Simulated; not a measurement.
# AsGa, BLYP: a self-consistent calculation at fixed positions

Program: an electronic-structure code (development build), plane waves with its own PAW datasets. The cell is a slab in vacuum. It was generated, and needn't be a real material.

## Input

Lengths are in Å, energies in eV and positions fractional. Keys for the starting density, mixing and convergence are left out.

```yaml
crystal:
  lattice:
    - [3.929574, 0.0, 0.0]
    - [-1.726062, 3.258266, 0.0]
    - [0.0, 0.0, 17.064283]
  atoms:
    - { symbol: As, position: [0.773335, 0.315954, 0.145649] }
    - { symbol: Ga, position: [0.362114, 0.505122, 0.042811] }
kpoints:
  mp_grid: { grid: [5, 6, 1], shift: [0.5, 0.0, 0.0] }
magnetization:
  spin_polarized: false
scf:
  occupations: { method: fermi_dirac }
  lower_state_search: "off"
hamiltonian:
  pseudopotentials: { kind: paw }
  xc: blyp
basis:
  ecutwfc: 420
```

## Result

- Free energy: -8658.4413 eV per cell, -4329.2207 eV per atom (its zero depends on the PAW datasets)
- Energy extrapolated to zero smearing: -8658.3832 eV per cell
- Valence electrons: 28
- k-points at the start of the run: 16
- Spin: not polarised

Electrons near each atom are the smooth valence density's integral over a sphere (radii in Å: As 1.40, Ga 1.40). The spheres may overlap, only waves up to 11 Å⁻¹ are summed, and the values aren't ionic charges.

| Atom | Electrons |
|---|---|
| As 1 | 13.67 |
| Ga 2 | 11.67 |

Long-wave Fourier components of the smooth valence density, as its integral over the cell times exp(-iG·r), in electrons:

| h k l | d, Å | Re | Im |
|---|---|---|---|
| 0 0 1 | 17.064 | 21.3 | -15.1 |
| 0 0 2 | 8.532 | 6.87 | -19.9 |
| 0 0 3 | 5.688 | -4.22 | -13.4 |
| 0 0 4 | 4.266 | -5.44 | -3.38 |
| 1 0 0 | 3.472 | -4.69 | 3.37 |
| 0 0 5 | 3.413 | 0.63 | 1.27 |
| 1 0 1 | 3.403 | 1.44 | -0.16 |
| 1 0 -1 | 3.403 | -11.5 | -0.96 |
| 0 1 0 | 3.258 | -13.7 | -9.36 |
| 1 -1 0 | 3.255 | -4.28 | 4.59 |
| 1 0 2 | 3.216 | 0.72 | -7.11 |
| 1 0 -2 | 3.216 | -11.9 | -10.4 |
| 0 1 1 | 3.200 | -19.1 | 0.26 |
| 0 1 -1 | 3.200 | -4.14 | -11.4 |

This state isn't known to be the ground state.
